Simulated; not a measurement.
# Te2O4Dy4, PBE: a self-consistent calculation at fixed positions

Program: an electronic-structure code (development build), plane waves with its own PAW datasets. The cell is strained, with displaced atoms. It was generated, and needn't be a real material.

## Input

Lengths are in Å, energies in eV and positions fractional. Keys for the starting density, mixing and convergence are left out.

```yaml
crystal:
  lattice:
    - [0.255786, 7.836544, 0.116921]
    - [3.970768, 0.127893, 0.019508]
    - [2.018495, 1.930677, -6.57918]
  atoms:
    - { symbol: Te, position: [0.997254, 0.012477, 0.994665] }
    - { symbol: Te, position: [0.505494, 0.006873, 0.993167] }
    - { symbol: O, position: [0.11679, 0.72661, 0.512204] }
    - { symbol: O, position: [0.613024, 0.716539, 0.507454] }
    - { symbol: O, position: [0.37477, 0.311996, 0.491074] }
    - { symbol: O, position: [0.873127, 0.24569, 0.514491] }
    - { symbol: Dy, position: [0.171257, 0.347482, 0.316054] }
    - { symbol: Dy, position: [0.66471, 0.329623, 0.327431] }
    - { symbol: Dy, position: [0.3152, 0.669312, 0.673609] }
    - { symbol: Dy, position: [0.842708, 0.66564, 0.679091] }
kpoints:
  mp_grid: { grid: [3, 5, 3], shift: [0.0, 0.5, 0.5] }
magnetization:
  spin_polarized: false
scf:
  occupations: { method: fermi_dirac }
  lower_state_search: "off"
hamiltonian:
  pseudopotentials: { kind: paw }
  xc: pbe
basis:
  ecutwfc: 420
```

## Result

- Free energy: -58652.5375 eV per cell, -5865.2538 eV per atom (its zero depends on the PAW datasets)
- Energy extrapolated to zero smearing: -58651.0766 eV per cell
- Valence electrons: 136
- k-points at the start of the run: 23
- Spin: not polarised

Electrons near each atom are the smooth valence density's integral over a sphere (radii in Å: Te 1.40, O 0.95, Dy 1.40). The spheres may overlap, only waves up to 11 Å⁻¹ are summed, and the values aren't ionic charges.

| Atom | Electrons |
|---|---|
| Te 1 | 14.12 |
| Te 2 | 14.08 |
| O 3 | 5.72 |
| O 4 | 5.64 |
| O 5 | 5.70 |
| O 6 | 5.66 |
| Dy 7 | 17.88 |
| Dy 8 | 17.91 |
| Dy 9 | 18.02 |
| Dy 10 | 17.97 |

Long-wave Fourier components of the smooth valence density, as its integral over the cell times exp(-iG·r), in electrons:

| h k l | d, Å | Re | Im |
|---|---|---|---|
| 1 0 0 | 7.560 | 1.96 | -1.14 |
| 0 0 1 | 6.616 | -26.0 | 1.84 |
| 1 0 1 | 5.772 | -0.19 | 4.35 |
| 1 0 -1 | 4.442 | 0.33 | -2.15 |
| 0 1 0 | 3.806 | -10.9 | -0.55 |
| 0 1 1 | 3.789 | -6.02 | -0.32 |
| 2 0 0 | 3.780 | -6.92 | -1.24 |
| 2 0 1 | 3.722 | -8.54 | 0.13 |
| 1 1 1 | 3.588 | -2.90 | -2.11 |
| 1 -1 0 | 3.416 | -1.96 | 1.47 |
| 1 1 0 | 3.383 | 2.11 | 5.25 |
| 1 0 2 | 3.366 | -3.65 | -1.76 |
| 0 0 2 | 3.308 | 6.45 | -0.41 |
| 1 -1 -1 | 3.217 | -1.13 | 2.30 |

This state isn't known to be the ground state.
